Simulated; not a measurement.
# Pt5Sr, a composed functional: a self-consistent calculation at fixed positions

Program: an electronic-structure code (development build), plane waves with its own PAW datasets. The cell is strained, with displaced atoms. It was generated, and needn't be a real material.

## Input

Lengths are in Å, energies in eV and positions fractional. Keys for the starting density, mixing and convergence are left out.

```yaml
crystal:
  lattice:
    - [5.35826, 0.076472, 0.036921]
    - [-2.612903, 4.509862, -0.124253]
    - [0.029854, -0.098777, 4.629475]
  atoms:
    - { symbol: Pt, position: [0.49905, 0.007513, 0.525342] }
    - { symbol: Pt, position: [0.474474, 0.44893, 0.488896] }
    - { symbol: Pt, position: [0.003171, 0.531978, 0.468968] }
    - { symbol: Pt, position: [0.360631, 0.64012, 0.002754] }
    - { symbol: Pt, position: [0.678259, 0.402637, 0.973526] }
    - { symbol: Sr, position: [0.008221, 0.002517, 0.997381] }
kpoints:
  mp_grid: { grid: [4, 4, 4], shift: [0.0, 0.5, 0.0] }
magnetization:
  spin_polarized: false
scf:
  occupations: { method: fermi_dirac, width: 0.1019 }
  lower_state_search: "off"
hamiltonian:
  pseudopotentials: { kind: paw }
  xc:
    exchange: { pbe: { weight: 1.0, kappa: 1.034, mu: 0.2675 } }
    correlation: pbesol
basis:
  ecutwfc: 420
```

## Result

- Free energy: -66690.1271 eV per cell, -11115.0212 eV per atom (its zero depends on the PAW datasets)
- Energy extrapolated to zero smearing: -66690.0347 eV per cell
- Valence electrons: 100
- k-points at the start of the run: 32
- Spin: not polarised

Electrons near each atom are the smooth valence density's integral over a sphere (radii in Å: Pt 1.40, Sr 1.40). The spheres may overlap, only waves up to 11 Å⁻¹ are summed, and the values aren't ionic charges.

| Atom | Electrons |
|---|---|
| Pt 1 | 17.14 |
| Pt 2 | 17.28 |
| Pt 3 | 17.04 |
| Pt 4 | 17.08 |
| Pt 5 | 17.18 |
| Sr 6 | 8.18 |

Long-wave Fourier components of the smooth valence density, as its integral over the cell times exp(-iG·r), in electrons:

| h k l | d, Å | Re | Im |
|---|---|---|---|
| 1 0 0 | 4.675 | -22.9 | -1.13 |
| 0 0 1 | 4.626 | -7.11 | 0.74 |
| 1 -1 0 | 4.556 | -12.4 | -5.92 |
| 0 1 0 | 4.543 | -27.3 | 0.40 |
| 0 1 -1 | 3.317 | -2.64 | 0.80 |
| 1 0 -1 | 3.305 | 6.26 | 7.30 |
| 1 -1 1 | 3.304 | 14.2 | 3.90 |
| 1 0 1 | 3.271 | 2.05 | -0.65 |
| 1 -1 -1 | 3.191 | 10.5 | 5.00 |
| 0 1 1 | 3.171 | 0.40 | 7.53 |
| 2 -1 0 | 2.678 | 12.0 | -3.25 |
| 1 1 0 | 2.670 | 11.2 | 1.97 |
| 1 -2 0 | 2.604 | 9.40 | 8.94 |
| 1 1 -1 | 2.346 | 25.9 | -10.9 |

This state isn't known to be the ground state.
